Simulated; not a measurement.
# Pb2Se2H8, PBE with spin-orbit coupling: a self-consistent calculation at fixed positions

Program: an electronic-structure code (development build), plane waves with its own PAW datasets. The cell is a known structure type with other elements put in, at an estimated volume. It was generated, and needn't be a real material.

## Input

Lengths are in Å, energies in eV and positions fractional. Keys for the starting density, mixing and convergence are left out.

```yaml
crystal:
  lattice:
    - [0.0, 4.635555, 0.0]
    - [5.07324, 0.0, 0.0]
    - [-1.595313, 2.317778, -5.563557]
  atoms:
    - { symbol: Pb, position: [0.74139, 0.25, 0.0] }
    - { symbol: Pb, position: [0.25861, 0.75, 0.0] }
    - { symbol: Se, position: [0.0, 0.5, 0.5] }
    - { symbol: Se, position: [0.5, 0.0, 0.5] }
    - { symbol: H, position: [0.0144, 0.4392, 0.2068] }
    - { symbol: H, position: [0.2212, 0.0608, 0.7932] }
    - { symbol: H, position: [0.9856, 0.5608, 0.7932] }
    - { symbol: H, position: [0.7788, 0.9392, 0.2068] }
    - { symbol: H, position: [0.7476, 0.8255, 0.6056] }
    - { symbol: H, position: [0.3532, 0.6745, 0.3944] }
    - { symbol: H, position: [0.2524, 0.1745, 0.3944] }
    - { symbol: H, position: [0.6468, 0.3255, 0.6056] }
kpoints:
  mp_grid: { grid: [4, 4, 3], shift: [0.0, 0.5, 0.0] }
magnetization:
  noncollinear: true
  spin_orbit: true
scf:
  occupations: { method: fermi_dirac }
hamiltonian:
  pseudopotentials: { kind: paw_fr }
  xc: pbe
basis:
  ecutwfc: 420
```

## Result

- Free energy: -34948.5312 eV per cell, -2912.3776 eV per atom (its zero depends on the PAW datasets)
- Energy extrapolated to zero smearing: -34948.4814 eV per cell
- Valence electrons: 68
- k-points at the start of the run: 24
- Spin: spinor wavefunctions, with every site's spin moment under 0.01 μB

Electrons near each atom are the smooth valence density's integral over a sphere (radii in Å: Pb 1.40, Se 1.40, H 0.66). The spheres may overlap, only waves up to 11 Å⁻¹ are summed, and the values aren't ionic charges.

| Atom | Electrons |
|---|---|
| Pb 1 | 12.04 |
| Pb 2 | 12.04 |
| Se 3 | 15.23 |
| Se 4 | 15.23 |
| H 5 | 0.64 |
| H 6 | 0.64 |
| H 7 | 0.64 |
| H 8 | 0.64 |
| H 9 | 0.62 |
| H 10 | 0.62 |
| H 11 | 0.62 |
| H 12 | 0.62 |

Long-wave Fourier components of the smooth valence density, as its integral over the cell times exp(-iG·r), in electrons:

| h k l | d, Å | Re | Im |
|---|---|---|---|
| 0 0 1 | 5.564 | -7.09 | 0.00 |
| 1 0 1 | 4.279 | -0.18 | 0.00 |
| 1 0 0 | 4.279 | -0.18 | 0.00 |
| 1 1 0 | 3.400 | -8.09 | 0.00 |
| 1 -1 1 | 3.400 | 8.10 | 0.00 |
| 1 1 1 | 3.060 | 37.0 | 0.00 |
| 1 -1 0 | 3.060 | -37.0 | 0.00 |
| 1 0 2 | 2.896 | 0.53 | 0.00 |
| 1 0 -1 | 2.896 | 0.53 | 0.00 |
| 0 0 2 | 2.782 | 33.0 | 0.00 |
| 1 -1 2 | 2.765 | -33.4 | 0.00 |
| 1 1 -1 | 2.765 | 33.4 | 0.00 |
| 0 2 -1 | 2.501 | -30.0 | 0.00 |
| 0 2 0 | 2.438 | 7.40 | 0.00 |

This state isn't known to be the ground state.
